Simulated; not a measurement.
# Cs2Co2Zn2Te6, PBE: a self-consistent calculation at fixed positions

Program: an electronic-structure code (development build), plane waves with its own PAW datasets. The cell is a known structure type with other elements put in, at an estimated volume. It was generated, and needn't be a real material.

## Input

Lengths are in Å, energies in eV and positions fractional. Keys for the starting density, mixing and convergence are left out.

```yaml
crystal:
  lattice:
    - [4.232462, 0.0, 0.0]
    - [2.116231, -8.08608, 0.0]
    - [0.0, 0.0, -11.20184]
  atoms:
    - { symbol: Cs, position: [0.74448, 0.51104, 0.75] }
    - { symbol: Cs, position: [0.25552, 0.48896, 0.25] }
    - { symbol: Co, position: [0.0, 0.0, 0.0] }
    - { symbol: Co, position: [0.0, 0.0, 0.5] }
    - { symbol: Zn, position: [0.46034, 0.07932, 0.75] }
    - { symbol: Zn, position: [0.53966, 0.92068, 0.25] }
    - { symbol: Te, position: [0.3776, 0.2448, 0.94405] }
    - { symbol: Te, position: [0.6224, 0.7552, 0.44405] }
    - { symbol: Te, position: [0.6224, 0.7552, 0.05595] }
    - { symbol: Te, position: [0.3776, 0.2448, 0.55595] }
    - { symbol: Te, position: [0.05887, 0.88226, 0.75] }
    - { symbol: Te, position: [0.94113, 0.11774, 0.25] }
kpoints:
  mp_grid: { grid: [5, 3, 2], shift: [0.0, 0.5, 0.0] }
magnetization:
  spin_polarized: false
scf:
  occupations: { method: fermi_dirac }
  lower_state_search: "off"
hamiltonian:
  pseudopotentials: { kind: paw }
  xc: pbe
basis:
  ecutwfc: 420
```

## Result

- Free energy: -70113.6706 eV per cell, -5842.8059 eV per atom (its zero depends on the PAW datasets)
- Energy extrapolated to zero smearing: -70113.5117 eV per cell
- Valence electrons: 172
- k-points at the start of the run: 16
- Spin: not polarised

Electrons near each atom are the smooth valence density's integral over a sphere (radii in Å: Cs 1.40, Co 1.39, Zn 1.40, Te 1.40). The spheres may overlap, only waves up to 11 Å⁻¹ are summed, and the values aren't ionic charges.

| Atom | Electrons |
|---|---|
| Cs 1 | 6.70 |
| Cs 2 | 6.70 |
| Co 3 | 16.02 |
| Co 4 | 16.02 |
| Zn 5 | 11.37 |
| Zn 6 | 11.37 |
| Te 7 | 14.09 |
| Te 8 | 14.09 |
| Te 9 | 14.09 |
| Te 10 | 14.09 |
| Te 11 | 14.11 |
| Te 12 | 14.11 |

Long-wave Fourier components of the smooth valence density, as its integral over the cell times exp(-iG·r), in electrons:

| h k l | d, Å | Re | Im |
|---|---|---|---|
| 0 1 0 | 8.086 | 60.9 | 0.00 |
| 0 1 1 | 6.556 | 9.92 | 0.00 |
| 0 1 -1 | 6.556 | -9.92 | 0.00 |
| 0 0 2 | 5.601 | 11.3 | 0.00 |
| 0 1 2 | 4.604 | 5.33 | 0.00 |
| 0 1 -2 | 4.604 | 5.33 | 0.00 |
| 1 0 0 | 4.095 | -2.52 | 0.00 |
| 1 1 0 | 4.095 | -2.52 | 0.00 |
| 0 2 0 | 4.043 | 3.63 | 0.00 |
| 1 0 1 | 3.846 | 14.8 | 0.00 |
| 1 0 -1 | 3.846 | -14.8 | 0.00 |
| 1 1 1 | 3.846 | -14.8 | 0.00 |
| 1 1 -1 | 3.846 | 14.8 | 0.00 |
| 0 2 1 | 3.803 | -4.29 | 0.00 |

This state isn't known to be the ground state.
